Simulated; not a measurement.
# I5Pt, BLYP: a self-consistent calculation at fixed positions

Program: an electronic-structure code (development build), plane waves with its own PAW datasets. The cell is a known structure type with other elements put in, at an estimated volume. It was generated, and needn't be a real material.

## Input

Lengths are in Å, energies in eV and positions fractional. Keys for the starting density, mixing and convergence are left out.

```yaml
crystal:
  lattice:
    - [0.0, 4.763451, 4.763451]
    - [4.763451, 0.0, 4.763451]
    - [4.763451, 4.763451, 0.0]
  atoms:
    - { symbol: I, position: [0.625, 0.625, 0.625] }
    - { symbol: I, position: [0.125, 0.625, 0.625] }
    - { symbol: I, position: [0.625, 0.625, 0.125] }
    - { symbol: I, position: [0.625, 0.125, 0.625] }
    - { symbol: Pt, position: [0.0, 0.0, 0.0] }
    - { symbol: I, position: [0.25, 0.25, 0.25] }
kpoints:
  mp_grid: { grid: [3, 3, 3], shift: [0.0, 0.0, 0.0] }
magnetization:
  spin_polarized: false
scf:
  occupations: { method: fermi_dirac }
  lower_state_search: "off"
hamiltonian:
  pseudopotentials: { kind: paw }
  xc: blyp
basis:
  ecutwfc: 420
```

## Result

- Free energy: -50196.6131 eV per cell, -8366.1022 eV per atom (its zero depends on the PAW datasets)
- Energy extrapolated to zero smearing: -50196.4352 eV per cell
- Valence electrons: 103
- k-points at the start of the run: 4
- Spin: not polarised

Electrons near each atom are the smooth valence density's integral over a sphere (radii in Å: I 1.40, Pt 1.40). The spheres may overlap, only waves up to 11 Å⁻¹ are summed, and the values aren't ionic charges.

| Atom | Electrons |
|---|---|
| I 1 | 14.94 |
| I 2 | 14.94 |
| I 3 | 14.94 |
| I 4 | 14.94 |
| Pt 5 | 16.48 |
| I 6 | 15.01 |

Long-wave Fourier components of the smooth valence density, as its integral over the cell times exp(-iG·r), in electrons:

| h k l | d, Å | Re | Im |
|---|---|---|---|
| 0 0 1 | 5.500 | -4.75 | 5.72 |
| 0 1 0 | 5.500 | -4.75 | 5.72 |
| 1 0 0 | 5.500 | -4.75 | 5.72 |
| 1 1 1 | 5.500 | -4.75 | -5.72 |
| 0 1 1 | 4.763 | 0.95 | 0.00 |
| 1 0 1 | 4.763 | 0.95 | 0.00 |
| 1 1 0 | 4.763 | 0.95 | 0.00 |
| 0 1 -1 | 3.368 | 23.0 | 0.00 |
| 1 0 -1 | 3.368 | 23.0 | 0.00 |
| 1 1 2 | 3.368 | 23.0 | 0.00 |
| 1 2 1 | 3.368 | 23.0 | 0.00 |
| 1 -1 0 | 3.368 | 23.0 | 0.00 |
| 2 1 1 | 3.368 | 23.0 | 0.00 |
| 0 1 2 | 2.873 | 24.2 | 23.4 |

This state isn't known to be the ground state.
